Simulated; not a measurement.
# NiSc, a composed functional: a self-consistent calculation at fixed positions

Program: an electronic-structure code (development build), plane waves with its own PAW datasets. The cell is a known structure type with other elements put in, at an estimated volume. It was generated, and needn't be a real material.

## Input

Lengths are in Å, energies in eV and positions fractional. Keys for the starting density, mixing and convergence are left out.

```yaml
crystal:
  lattice:
    - [3.100712, 0.0, 0.0]
    - [0.0, 3.100712, 0.0]
    - [0.0, 0.0, 3.100712]
  atoms:
    - { symbol: Ni, position: [0.0, 0.0, 0.0] }
    - { symbol: Sc, position: [0.5, 0.5, 0.5] }
kpoints:
  mp_grid: { grid: [6, 6, 6], shift: [0.5, 0.5, 0.5] }
magnetization:
  spin_polarized: false
scf:
  occupations: { method: cold, width: 0.0102 }
  lower_state_search: "off"
hamiltonian:
  pseudopotentials: { kind: paw }
  xc:
    exchange: { pbe: { weight: 1.0, kappa: 0.679, mu: 0.2252 } }
    correlation: lda
basis:
  ecutwfc: 420
```

## Result

- Free energy: -8029.4024 eV per cell, -4014.7012 eV per atom (its zero depends on the PAW datasets)
- Energy extrapolated to zero smearing: -8029.4025 eV per cell
- Valence electrons: 29
- k-points at the start of the run: 10
- Spin: not polarised

Electrons near each atom are the smooth valence density's integral over a sphere (radii in Å: Ni 1.38, Sc 1.40). The spheres may overlap, only waves up to 11 Å⁻¹ are summed, and the values aren't ionic charges.

| Atom | Electrons |
|---|---|
| Ni 1 | 17.83 |
| Sc 2 | 9.70 |

Long-wave Fourier components of the smooth valence density, as its integral over the cell times exp(-iG·r), in electrons:

| h k l | d, Å | Re | Im |
|---|---|---|---|
| 0 0 1 | 3.101 | 7.37 | 0.00 |
| 0 1 0 | 3.101 | 7.37 | 0.00 |
| 1 0 0 | 3.101 | 7.37 | 0.00 |
| 0 1 1 | 2.192 | 15.9 | 0.00 |
| 0 1 -1 | 2.192 | 15.9 | 0.00 |
| 1 0 1 | 2.192 | 15.9 | 0.00 |
| 1 0 -1 | 2.192 | 15.9 | 0.00 |
| 1 1 0 | 2.192 | 15.9 | 0.00 |
| 1 -1 0 | 2.192 | 15.9 | 0.00 |
| 1 1 1 | 1.790 | 5.94 | 0.00 |
| 1 1 -1 | 1.790 | 5.94 | 0.00 |
| 1 -1 1 | 1.790 | 5.94 | 0.00 |
| 1 -1 -1 | 1.790 | 5.94 | 0.00 |
| 0 0 2 | 1.550 | 10.7 | 0.00 |

This state isn't known to be the ground state.
